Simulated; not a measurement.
# O4Cu2K2, PBE with spin-orbit coupling: a self-consistent calculation at fixed positions

Program: an electronic-structure code (development build), plane waves with its own PAW datasets. The cell is a known structure type with other elements put in, at an estimated volume. It was generated, and needn't be a real material.

## Input

Lengths are in Å, energies in eV and positions fractional. Keys for the starting density, mixing and convergence are left out.

```yaml
crystal:
  lattice:
    - [3.59690929, 3.63000047, 0.0]
    - [3.59690929, -3.63000047, 0.0]
    - [3.14084702, 0.0, -4.50229458]
  atoms:
    - { symbol: O, position: [0.538, 0.906, 0.726] }
    - { symbol: O, position: [0.094, 0.462, 0.774] }
    - { symbol: O, position: [0.462, 0.094, 0.274] }
    - { symbol: O, position: [0.906, 0.538, 0.226] }
    - { symbol: Cu, position: [0.1447, 0.8553, 0.75], spin: 1, spin_axis: [-0.38328, -0.91223, -0.14467] }
    - { symbol: Cu, position: [0.8553, 0.1447, 0.25], spin: 1, spin_axis: [-0.38328, -0.91223, -0.14467] }
    - { symbol: K, position: [0.6166, 0.3834, 0.75] }
    - { symbol: K, position: [0.3834, 0.6166, 0.25] }
kpoints:
  mp_grid: { grid: [4, 4, 4], shift: [0.0, 0.0, 0.0] }
magnetization:
  noncollinear: true
  spin_orbit: true
scf:
  occupations: { method: fermi_dirac }
hamiltonian:
  pseudopotentials: { kind: paw_fr }
  xc: pbe
basis:
  ecutwfc: 420
```

## Result

- Free energy: -18589.3772 eV per cell, -2323.6722 eV per atom (its zero depends on the PAW datasets)
- Energy extrapolated to zero smearing: -18589.3061 eV per cell
- Valence electrons: 80
- k-points at the start of the run: 36
- Spin: spinor wavefunctions
- Total spin moment of the cell: about (-0.3, -0.2, -3.7) μB

Electrons near each atom are the smooth valence density's integral over a sphere (radii in Å: O 0.95, Cu 1.40, K 1.40). The spheres may overlap, only waves up to 11 Å⁻¹ are summed, and the values aren't ionic charges. The spin moments are the program's own, under a smooth weight round each atom that overlaps its neighbours', so an atom can show some of a neighbour's spin and they needn't add up to the total.

| Atom | Electrons | Spin moment (x, y, z), μB |
|---|---|---|
| O 1 | 5.48 | -0.04, -0.04, -0.62 |
| O 2 | 5.48 | -0.04, -0.05, -0.62 |
| O 3 | 5.48 | -0.04, -0.04, -0.62 |
| O 4 | 5.48 | -0.04, -0.05, -0.62 |
| Cu 5 | 18.41 | -0.04, -0.04, -0.59 |
| Cu 6 | 18.41 | -0.04, -0.04, -0.59 |
| K 7 | 8.02 | 0.00, 0.00, -0.03 |
| K 8 | 8.02 | 0.00, 0.00, -0.03 |

Long-wave Fourier components of the smooth valence density, as the integral over the cell of the density times exp(-iG·r), in electrons:

| h k l | d, Å | Re | Im |
|---|---|---|---|
| 0 1 0 | 4.579 | 8.64 | 0.00 |
| 1 0 0 | 4.579 | 8.64 | 0.00 |
| 0 1 1 | 4.305 | -23.1 | 0.00 |
| 1 0 1 | 4.305 | 23.1 | 0.00 |
| 1 -1 0 | 3.630 | -19.8 | 0.00 |
| 1 1 0 | 2.950 | 22.1 | 0.00 |
| 1 -1 1 | 2.826 | 24.3 | 0.00 |
| 1 -1 -1 | 2.826 | -24.3 | 0.00 |
| 1 1 2 | 2.673 | -23.3 | 0.00 |
| 0 1 -1 | 2.672 | 15.9 | 0.00 |
| 1 0 -1 | 2.672 | -15.9 | 0.00 |
| 0 2 1 | 2.548 | -44.5 | 0.00 |
| 2 0 1 | 2.548 | 44.5 | 0.00 |
| 0 1 2 | 2.509 | -6.99 | 0.00 |

This state isn't known to be the ground state.
